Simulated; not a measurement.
# Os2AlB2, PBE: a self-consistent calculation at fixed positions

Program: an electronic-structure code (development build), plane waves with its own PAW datasets. The cell is a known structure type with other elements put in, then strained and with its atoms displaced. It was generated, and needn't be a real material.

## Input

Lengths are in Å, energies in eV and positions fractional. Keys for the starting density, mixing and convergence are left out.

```yaml
crystal:
  lattice:
    - [3.005461, 0.061978, 0.018214]
    - [1.386068, -5.621865, -0.165975]
    - [-0.017806, -0.090932, -2.993465]
  atoms:
    - { symbol: Os, position: [0.240615, 0.730674, 0.969846] }
    - { symbol: Os, position: [0.885634, 0.253705, 0.977435] }
    - { symbol: Al, position: [0.550445, 0.029266, 0.581806] }
    - { symbol: B, position: [0.840017, 0.569565, 0.467783] }
    - { symbol: B, position: [0.313313, 0.426845, 0.527895] }
kpoints:
  mp_grid: { grid: [6, 3, 6], shift: [0.5, 0.0, 0.0] }
magnetization:
  spin_polarized: false
scf:
  occupations: { method: fermi_dirac }
  lower_state_search: "off"
hamiltonian:
  pseudopotentials: { kind: paw }
  xc: pbe
basis:
  ecutwfc: 420
```

## Result

- Free energy: -23616.3614 eV per cell, -4723.2723 eV per atom (its zero depends on the PAW datasets)
- Energy extrapolated to zero smearing: -23616.3237 eV per cell
- Valence electrons: 41
- k-points at the start of the run: 54
- Spin: not polarised

Electrons near each atom are the smooth valence density's integral over a sphere (radii in Å: Os 1.40, Al 1.40, B 1.15). The spheres may overlap, only waves up to 11 Å⁻¹ are summed, and the values aren't ionic charges.

| Atom | Electrons |
|---|---|
| Os 1 | 15.26 |
| Os 2 | 15.47 |
| Al 3 | 3.34 |
| B 4 | 3.59 |
| B 5 | 3.70 |

Long-wave Fourier components of the smooth valence density, as its integral over the cell times exp(-iG·r), in electrons:

| h k l | d, Å | Re | Im |
|---|---|---|---|
| 0 1 0 | 5.641 | -4.30 | -0.51 |
| 0 0 1 | 2.989 | 14.8 | 3.38 |
| 1 0 0 | 2.932 | 7.00 | -2.96 |
| 1 1 0 | 2.873 | 12.5 | -4.24 |
| 0 2 0 | 2.821 | -14.8 | -1.82 |
| 0 1 1 | 2.711 | 0.65 | -0.01 |
| 0 1 -1 | 2.577 | 0.80 | -0.06 |
| 1 -1 0 | 2.395 | -11.2 | 5.30 |
| 1 2 0 | 2.302 | -5.65 | 1.47 |
| 1 0 -1 | 2.121 | 3.53 | -2.24 |
| 0 2 1 | 2.117 | -11.7 | -3.01 |
| 1 1 1 | 2.078 | 9.50 | -1.80 |
| 1 0 1 | 2.067 | 4.77 | -1.08 |
| 1 1 -1 | 2.066 | 8.88 | -5.06 |

This state isn't known to be the ground state.
